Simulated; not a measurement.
# Tb6Sb2O6, a composed functional: a self-consistent calculation at fixed positions

Program: an electronic-structure code (development build), plane waves with its own PAW datasets. The cell is a known structure type with other elements put in, at an estimated volume. It was generated, and needn't be a real material.

## Input

Lengths are in Å, energies in eV and positions fractional. Keys for the starting density, mixing and convergence are left out.

```yaml
crystal:
  lattice:
    - [0.0, 4.019802, 0.0]
    - [6.784212, -2.009901, 0.0]
    - [-1.007614, 2.009901, -10.617076]
  atoms:
    - { symbol: Tb, position: [0.61891, 0.79292, 0.5551] }
    - { symbol: Tb, position: [0.38109, 0.20708, 0.4449] }
    - { symbol: Tb, position: [0.62741, 0.35633, 0.10151] }
    - { symbol: Tb, position: [0.37259, 0.64367, 0.89849] }
    - { symbol: Tb, position: [0.15413, 0.10214, 0.79388] }
    - { symbol: Tb, position: [0.84587, 0.89786, 0.20612] }
    - { symbol: Sb, position: [0.12196, 0.56169, 0.31777] }
    - { symbol: Sb, position: [0.87804, 0.43831, 0.68223] }
    - { symbol: O, position: [0.1891, 0.9672, 0.589] }
    - { symbol: O, position: [0.8109, 0.0328, 0.411] }
    - { symbol: O, position: [0.4367, 0.0751, 0.2017] }
    - { symbol: O, position: [0.5633, 0.9249, 0.7983] }
    - { symbol: O, position: [0.1614, 0.3105, 0.9877] }
    - { symbol: O, position: [0.8386, 0.6895, 0.0123] }
kpoints:
  mp_grid: { grid: [5, 3, 2], shift: [0.0, 0.0, 0.0] }
magnetization:
  spin_polarized: false
scf:
  occupations: { method: fermi_dirac, width: 0.041 }
  lower_state_search: "off"
hamiltonian:
  pseudopotentials: { kind: paw }
  xc: { exchange: { pbe: 0.31, b88: 0.69 }, correlation: pbesol }
basis:
  ecutwfc: 420
```

## Result

- Free energy: -76287.3738 eV per cell, -5449.0981 eV per atom (its zero depends on the PAW datasets)
- Energy extrapolated to zero smearing: -76287.1459 eV per cell
- Valence electrons: 180
- k-points at the start of the run: 16
- Spin: not polarised

Electrons near each atom are the smooth valence density's integral over a sphere (radii in Å: Tb 1.40, Sb 1.40, O 0.95). The spheres may overlap, only waves up to 11 Å⁻¹ are summed, and the values aren't ionic charges.

| Atom | Electrons |
|---|---|
| Tb 1 | 16.80 |
| Tb 2 | 16.80 |
| Tb 3 | 16.85 |
| Tb 4 | 16.85 |
| Tb 5 | 16.85 |
| Tb 6 | 16.85 |
| Sb 7 | 13.15 |
| Sb 8 | 13.15 |
| O 9 | 5.66 |
| O 10 | 5.66 |
| O 11 | 5.63 |
| O 12 | 5.63 |
| O 13 | 5.62 |
| O 14 | 5.62 |

Long-wave Fourier components of the smooth valence density, as its integral over the cell times exp(-iG·r), in electrons:

| h k l | d, Å | Re | Im |
|---|---|---|---|
| 0 0 1 | 10.617 | -1.68 | 0.00 |
| 0 1 0 | 6.754 | 7.57 | 0.00 |
| 0 1 -1 | 5.959 | -14.5 | 0.00 |
| 0 1 1 | 5.469 | -21.3 | 0.00 |
| 0 0 2 | 5.309 | -3.21 | 0.00 |
| 0 1 -2 | 4.380 | -11.7 | 0.00 |
| 0 1 2 | 3.994 | -12.6 | 0.00 |
| 1 0 0 | 3.809 | -8.28 | 0.00 |
| 1 -1 1 | 3.809 | -8.28 | 0.00 |
| 1 0 1 | 3.773 | 16.0 | 0.00 |
| 1 -1 0 | 3.773 | 16.0 | 0.00 |
| 0 0 3 | 3.539 | -18.9 | 0.00 |
| 1 0 -1 | 3.423 | -13.9 | 0.00 |
| 1 -1 2 | 3.423 | -13.9 | 0.00 |

A later search on this cell and these settings reached a state 1.5 meV per atom lower, so the state above isn't the ground state.
